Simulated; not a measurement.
# RbSnP2O8, a composed functional: a self-consistent calculation at fixed positions

Program: an electronic-structure code (development build), plane waves with its own PAW datasets. The cell is a known structure type with other elements put in, at an estimated volume. It was generated, and needn't be a real material.

## Input

Lengths are in Å, energies in eV and positions fractional. Keys for the starting density, mixing and convergence are left out.

```yaml
crystal:
  lattice:
    - [4.218211, 2.693821, 0.0]
    - [4.218211, -2.693821, 0.0]
    - [0.644718, 0.0, -8.081874]
  atoms:
    - { symbol: Rb, position: [0.0, 0.0, 0.0] }
    - { symbol: Sn, position: [0.0, 0.0, 0.5] }
    - { symbol: P, position: [0.62946, 0.62946, 0.70768] }
    - { symbol: P, position: [0.37054, 0.37054, 0.29232] }
    - { symbol: O, position: [0.761, 0.281, 0.6888] }
    - { symbol: O, position: [0.719, 0.239, 0.3112] }
    - { symbol: O, position: [0.239, 0.719, 0.3112] }
    - { symbol: O, position: [0.281, 0.761, 0.6888] }
    - { symbol: O, position: [0.7602, 0.7602, 0.5592] }
    - { symbol: O, position: [0.2398, 0.2398, 0.4408] }
    - { symbol: O, position: [0.6872, 0.6872, 0.8838] }
    - { symbol: O, position: [0.3128, 0.3128, 0.1162] }
kpoints:
  mp_grid: { grid: [4, 4, 3], shift: [0.0, 0.0, 0.0] }
magnetization:
  spin_polarized: false
scf:
  occupations: { method: fermi_dirac }
  lower_state_search: "off"
hamiltonian:
  pseudopotentials: { kind: paw }
  xc: { exchange: b88, correlation: lyp }
basis:
  ecutwfc: 420
```

## Result

- Free energy: -15397.6781 eV per cell, -1283.1398 eV per atom (its zero depends on the PAW datasets)
- Energy extrapolated to zero smearing: -15397.5614 eV per cell
- Valence electrons: 81
- k-points at the start of the run: 17
- Spin: not polarised

Electrons near each atom are the smooth valence density's integral over a sphere (radii in Å: Rb 1.40, Sn 1.40, P 1.39, O 0.95). The spheres may overlap, only waves up to 11 Å⁻¹ are summed, and the values aren't ionic charges.

| Atom | Electrons |
|---|---|
| Rb 1 | 7.47 |
| Sn 2 | 12.49 |
| P 3 | 8.93 |
| P 4 | 8.93 |
| O 5 | 5.83 |
| O 6 | 5.83 |
| O 7 | 5.83 |
| O 8 | 5.83 |
| O 9 | 5.89 |
| O 10 | 5.89 |
| O 11 | 5.76 |
| O 12 | 5.76 |

Long-wave Fourier components of the smooth valence density, as its integral over the cell times exp(-iG·r), in electrons:

| h k l | d, Å | Re | Im |
|---|---|---|---|
| 0 0 1 | 8.082 | -17.6 | 0.00 |
| 0 1 0 | 4.537 | 7.87 | 0.00 |
| 1 0 0 | 4.537 | 7.87 | 0.00 |
| 1 1 0 | 4.205 | 17.8 | 0.00 |
| 0 0 2 | 4.041 | 5.11 | 0.00 |
| 0 1 1 | 4.030 | -20.0 | 0.00 |
| 1 0 1 | 4.030 | -20.0 | 0.00 |
| 0 1 -1 | 3.885 | 7.14 | 0.00 |
| 1 0 -1 | 3.885 | 7.14 | 0.00 |
| 1 1 1 | 3.858 | 6.42 | 0.00 |
| 1 1 -1 | 3.614 | -20.0 | 0.00 |
| 0 1 2 | 3.084 | 14.2 | 0.00 |
| 1 0 2 | 3.084 | 14.2 | 0.00 |
| 1 1 2 | 3.037 | -5.10 | 0.00 |

This state isn't known to be the ground state.
